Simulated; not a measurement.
# Al2Cl2, Hartree-Fock: a self-consistent calculation at fixed positions

Program: an electronic-structure code (development build), plane waves with its own PAW datasets. The cell is a known structure type with other elements put in, at an estimated volume. It was generated, and needn't be a real material.

## Input

Lengths are in Å, energies in eV and positions fractional. Keys for the starting density, mixing and convergence are left out.

```yaml
crystal:
  lattice:
    - [4.041426, 0.0, 0.0]
    - [2.020713, -5.613595, 0.0]
    - [0.0, 0.0, -4.286086]
  atoms:
    - { symbol: Al, position: [0.386, 0.228, 0.75] }
    - { symbol: Al, position: [0.614, 0.772, 0.25] }
    - { symbol: Cl, position: [0.16, 0.68, 0.75] }
    - { symbol: Cl, position: [0.84, 0.32, 0.25] }
kpoints:
  mp_grid: { grid: [3, 2, 3], shift: [0, 0, 0] }
magnetization:
  spin_polarized: false
scf:
  occupations: { method: gaussian, width: 0.1109 }
hamiltonian:
  pseudopotentials: { kind: paw }
  xc: hf
basis:
  ecutwfc: 420
```

## Result

The hybrid ran on the mesh above. Its free energy and density were then corrected to a 5×3×4 mesh, by adding the change that a PBE run showed between the two meshes.

- Free energy: -3183.8915 eV per cell, -795.9729 eV per atom (its zero depends on the PAW datasets)
- Valence electrons: 20
- k-points at the start of the run: 8
- Spin: not polarised

Electrons near each atom are the smooth valence density's integral over a sphere (radii in Å: Al 1.40, Cl 1.28). The spheres may overlap, only waves up to 11 Å⁻¹ are summed, and the values aren't ionic charges.

| Atom | Electrons |
|---|---|
| Al 1 | 1.62 |
| Al 2 | 1.62 |
| Cl 3 | 6.30 |
| Cl 4 | 6.30 |

Long-wave Fourier components of the smooth valence density, as the integral over the cell of the density times exp(-iG·r), in electrons:

| h k l | d, Å | Re | Im |
|---|---|---|---|
| 0 1 0 | 5.614 | -4.25 | 0.00 |
| 1 0 0 | 3.803 | 3.40 | 0.00 |
| 1 1 0 | 3.803 | 3.40 | 0.00 |
| 0 1 1 | 3.407 | -6.17 | 0.00 |
| 0 1 -1 | 3.407 | 6.17 | 0.00 |
| 1 0 1 | 2.845 | 6.01 | 0.00 |
| 1 0 -1 | 2.845 | -6.01 | 0.00 |
| 1 1 1 | 2.845 | -6.01 | 0.00 |
| 1 1 -1 | 2.845 | 6.01 | 0.00 |
| 0 2 0 | 2.807 | -4.38 | 0.00 |
| 1 2 0 | 2.746 | -6.05 | 0.00 |
| 1 -1 0 | 2.746 | -6.06 | 0.00 |
| 0 2 1 | 2.348 | 3.73 | 0.00 |
| 0 2 -1 | 2.348 | -3.73 | 0.00 |

This state isn't known to be the ground state.
